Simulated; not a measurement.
# Cl8Nb2, PBE: a self-consistent calculation at fixed positions

Program: an electronic-structure code (development build), plane waves with its own PAW datasets. The cell is strained, with displaced atoms. It was generated, and needn't be a real material.

## Input

Lengths are in Å, energies in eV and positions fractional. Keys for the starting density, mixing and convergence are left out.

```yaml
crystal:
  lattice:
    - [-0.065447, 6.844633, -0.00662]
    - [3.992669, -3.464226, 4.368914]
    - [4.238208, 3.386147, -4.379122]
  atoms:
    - { symbol: Cl, position: [0.660291, 0.193865, 0.863577] }
    - { symbol: Cl, position: [0.327518, 0.806726, 0.138131] }
    - { symbol: Cl, position: [0.263241, 0.73808, 0.715647] }
    - { symbol: Cl, position: [0.261632, 0.265737, 0.26852] }
    - { symbol: Cl, position: [0.741149, 0.246968, 0.284075] }
    - { symbol: Cl, position: [0.79154, 0.736079, 0.671409] }
    - { symbol: Cl, position: [0.178782, 0.206332, 0.815905] }
    - { symbol: Cl, position: [0.782467, 0.740698, 0.192731] }
    - { symbol: Nb, position: [0.235458, 0.008708, 0.991144] }
    - { symbol: Nb, position: [0.805497, 0.012245, 0.974932] }
kpoints:
  mp_grid: { grid: [4, 3, 3], shift: [0.5, 0.0, 0.5] }
magnetization:
  spin_polarized: false
scf:
  occupations: { method: fermi_dirac, width: 0.0926 }
  lower_state_search: "off"
hamiltonian:
  pseudopotentials: { kind: paw }
  xc: pbe
basis:
  ecutwfc: 420
```

## Result

- Free energy: -17750.9107 eV per cell, -1775.0911 eV per atom (its zero depends on the PAW datasets)
- Energy extrapolated to zero smearing: -17750.9034 eV per cell
- Valence electrons: 82
- k-points at the start of the run: 18
- Spin: not polarised

Electrons near each atom are the smooth valence density's integral over a sphere (radii in Å: Cl 1.28, Nb 1.40). The spheres may overlap, only waves up to 11 Å⁻¹ are summed, and the values aren't ionic charges.

| Atom | Electrons |
|---|---|
| Cl 1 | 6.41 |
| Cl 2 | 6.31 |
| Cl 3 | 6.27 |
| Cl 4 | 6.30 |
| Cl 5 | 6.25 |
| Cl 6 | 6.20 |
| Cl 7 | 6.63 |
| Cl 8 | 6.19 |
| Nb 9 | 11.75 |
| Nb 10 | 11.74 |

Long-wave Fourier components of the smooth valence density, as the integral over the cell of the density times exp(-iG·r), in electrons:

| h k l | d, Å | Re | Im |
|---|---|---|---|
| 0 0 1 | 6.103 | 27.3 | 1.37 |
| 0 1 0 | 5.883 | 24.9 | -1.01 |
| 1 -1 1 | 5.394 | -0.65 | -0.35 |
| 1 0 0 | 5.383 | 2.61 | -0.46 |
| 1 -1 0 | 5.311 | 3.72 | -2.32 |
| 1 0 1 | 5.212 | 3.53 | 0.17 |
| 0 1 -1 | 4.370 | 24.1 | -6.23 |
| 0 1 1 | 4.112 | 17.4 | -0.21 |
| 2 -1 1 | 3.422 | -14.0 | 3.98 |
| 1 0 -1 | 3.412 | -0.14 | -4.28 |
| 1 -1 2 | 3.391 | -2.18 | -1.05 |
| 1 -2 1 | 3.338 | -0.17 | 3.35 |
| 1 -1 -1 | 3.329 | 1.06 | 0.04 |
| 1 1 0 | 3.309 | 1.67 | -0.94 |

This state isn't known to be the ground state.
